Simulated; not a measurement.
# Cu2S2Fe2O2, r2SCAN0: a self-consistent calculation at fixed positions

Program: an electronic-structure code (development build), plane waves with its own PAW datasets. The cell matches entry 7129253 of the Crystallography Open Database, at 0.984 times its volume per atom.

## Input

Lengths are in Å, energies in eV and positions fractional. Keys for the starting density, mixing and convergence are left out.

```yaml
crystal:
  lattice:
    - [3.801499, 0.0, 0.0]
    - [0.0, 3.801499, 0.0]
    - [0.0, 0.0, 8.598853]
  atoms:
    - { symbol: Cu, position: [0.75, 0.25, 0.5] }
    - { symbol: Cu, position: [0.25, 0.75, 0.5] }
    - { symbol: S, position: [0.25, 0.25, 0.3442] }
    - { symbol: S, position: [0.75, 0.75, 0.6558] }
    - { symbol: Fe, position: [0.25, 0.75, 0.0] }
    - { symbol: Fe, position: [0.75, 0.25, 0.0] }
    - { symbol: O, position: [0.25, 0.25, 0.9256] }
    - { symbol: O, position: [0.75, 0.75, 0.0744] }
kpoints:
  mp_grid: { grid: [3, 3, 1], shift: [0, 0, 0] }
magnetization:
  spin_polarized: false
scf:
  occupations: { method: fermi_dirac, width: 0.0527 }
hamiltonian:
  pseudopotentials: { kind: paw }
  xc: r2scan0
basis:
  ecutwfc: 500
```

## Result

The hybrid ran on the mesh above. Its free energy and density were then corrected to a 5×5×2 mesh, by adding the change that an r2SCAN run showed between the two meshes.

- Free energy: -25164.7055 eV per cell, -3145.5882 eV per atom (its zero depends on the PAW datasets)
- Valence electrons: 94
- k-points at the start of the run: 3
- Spin: not polarised

Electrons near each atom are the smooth valence density's integral over a sphere (radii in Å: Cu 1.40, S 1.32, Fe 1.40, O 0.95). The spheres may overlap, only waves up to 11 Å⁻¹ are summed, and the values aren't ionic charges.

| Atom | Electrons |
|---|---|
| Cu 1 | 18.84 |
| Cu 2 | 18.84 |
| S 3 | 5.31 |
| S 4 | 5.31 |
| Fe 5 | 15.74 |
| Fe 6 | 15.74 |
| O 7 | 5.69 |
| O 8 | 5.69 |

Long-wave Fourier components of the smooth valence density, as its integral over the cell times exp(-iG·r), in electrons:

| h k l | d, Å | Re | Im |
|---|---|---|---|
| 0 0 1 | 8.599 | -1.95 | 0.00 |
| 0 0 2 | 4.299 | 62.4 | 0.00 |
| 0 1 1 | 3.477 | -0.89 | 0.00 |
| 0 1 -1 | 3.477 | 0.89 | 0.00 |
| 1 0 1 | 3.477 | -0.89 | 0.00 |
| 1 0 -1 | 3.477 | 0.89 | 0.00 |
| 0 0 3 | 2.866 | -0.50 | 0.00 |
| 0 1 2 | 2.848 | 11.3 | 0.00 |
| 0 1 -2 | 2.848 | -11.3 | 0.00 |
| 1 0 2 | 2.848 | 11.3 | 0.00 |
| 1 0 -2 | 2.848 | -11.3 | 0.00 |
| 1 1 0 | 2.688 | 36.5 | 0.00 |
| 1 -1 0 | 2.688 | -36.5 | 0.00 |
| 1 1 1 | 2.566 | -11.3 | 0.00 |

This state isn't known to be the ground state.
